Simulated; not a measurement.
# TlS2Co2, a composed functional: a self-consistent calculation at fixed positions

Program: an electronic-structure code (development build), plane waves with its own PAW datasets. The cell is a known structure type with other elements put in, at an estimated volume. It was generated, and needn't be a real material.

## Input

Lengths are in Å, energies in eV and positions fractional. Keys for the starting density, mixing and convergence are left out.

```yaml
crystal:
  lattice:
    - [0.0, 3.757989, 0.0]
    - [3.757989, 0.0, 0.0]
    - [1.878994, 1.878994, -6.591291]
  atoms:
    - { symbol: Tl, position: [0.0, 0.0, 0.0], spin: 0.0 }
    - { symbol: S, position: [0.3537, 0.3537, 0.2926], spin: 0.0 }
    - { symbol: S, position: [0.6463, 0.6463, 0.7074], spin: 0.0 }
    - { symbol: Co, position: [0.75, 0.25, 0.5], spin: 3.0 }
    - { symbol: Co, position: [0.25, 0.75, 0.5], spin: 3.0 }
kpoints:
  mp_grid: { grid: [5, 5, 3], shift: [0, 0, 0] }
magnetization:
  spin_polarized: true
scf:
  occupations: { method: fermi_dirac, width: 0.045 }
hamiltonian:
  pseudopotentials: { kind: paw }
  xc:
    exchange: hjs_pbesol
    correlation: pbesol
    exx: { coeff: 0.157, omega: 0.293 }
basis:
  ecutwfc: 420
```

## Result

- Free energy: -23295.4813 eV per cell, -4659.0963 eV per atom (its zero depends on the PAW datasets)
- Energy extrapolated to zero smearing: -23295.4779 eV per cell
- Valence electrons: 59
- k-points at the start of the run: 24
- Spin: collinear
- Total spin moment of the cell: about 4.9 μB

Electrons near each atom are the smooth valence density's integral over a sphere (radii in Å: Tl 1.40, S 1.32, Co 1.39). The spheres may overlap, only waves up to 11 Å⁻¹ are summed, and the values aren't ionic charges. The spin moments are the program's own, from other spheres that don't overlap.

| Atom | Electrons | Spin moment, μB |
|---|---|---|
| Tl 1 | 11.17 | 0.02 |
| S 2 | 5.47 | 0.18 |
| S 3 | 5.47 | 0.18 |
| Co 4 | 16.79 | 2.18 |
| Co 5 | 16.79 | 2.18 |

Long-wave Fourier components of the smooth valence density, as its integral over the cell times exp(-iG·r), in electrons:

| h k l | d, Å | Re | Im |
|---|---|---|---|
| 0 0 1 | 6.591 | -23.1 | 0.00 |
| 0 1 0 | 3.614 | 4.03 | 0.00 |
| 0 1 1 | 3.614 | 4.03 | 0.00 |
| 1 0 0 | 3.614 | 4.03 | 0.00 |
| 1 0 1 | 3.614 | 4.03 | 0.00 |
| 0 0 2 | 3.296 | 28.6 | 0.00 |
| 0 1 2 | 2.856 | 10.9 | 0.00 |
| 0 1 -1 | 2.856 | 10.9 | 0.00 |
| 1 0 2 | 2.856 | 10.9 | 0.00 |
| 1 0 -1 | 2.856 | 10.9 | 0.00 |
| 1 -1 0 | 2.657 | -13.3 | 0.00 |
| 1 1 1 | 2.657 | -13.3 | 0.00 |
| 1 -1 1 | 2.465 | 26.9 | 0.00 |
| 1 -1 -1 | 2.465 | 26.9 | 0.00 |

This state isn't known to be the ground state.
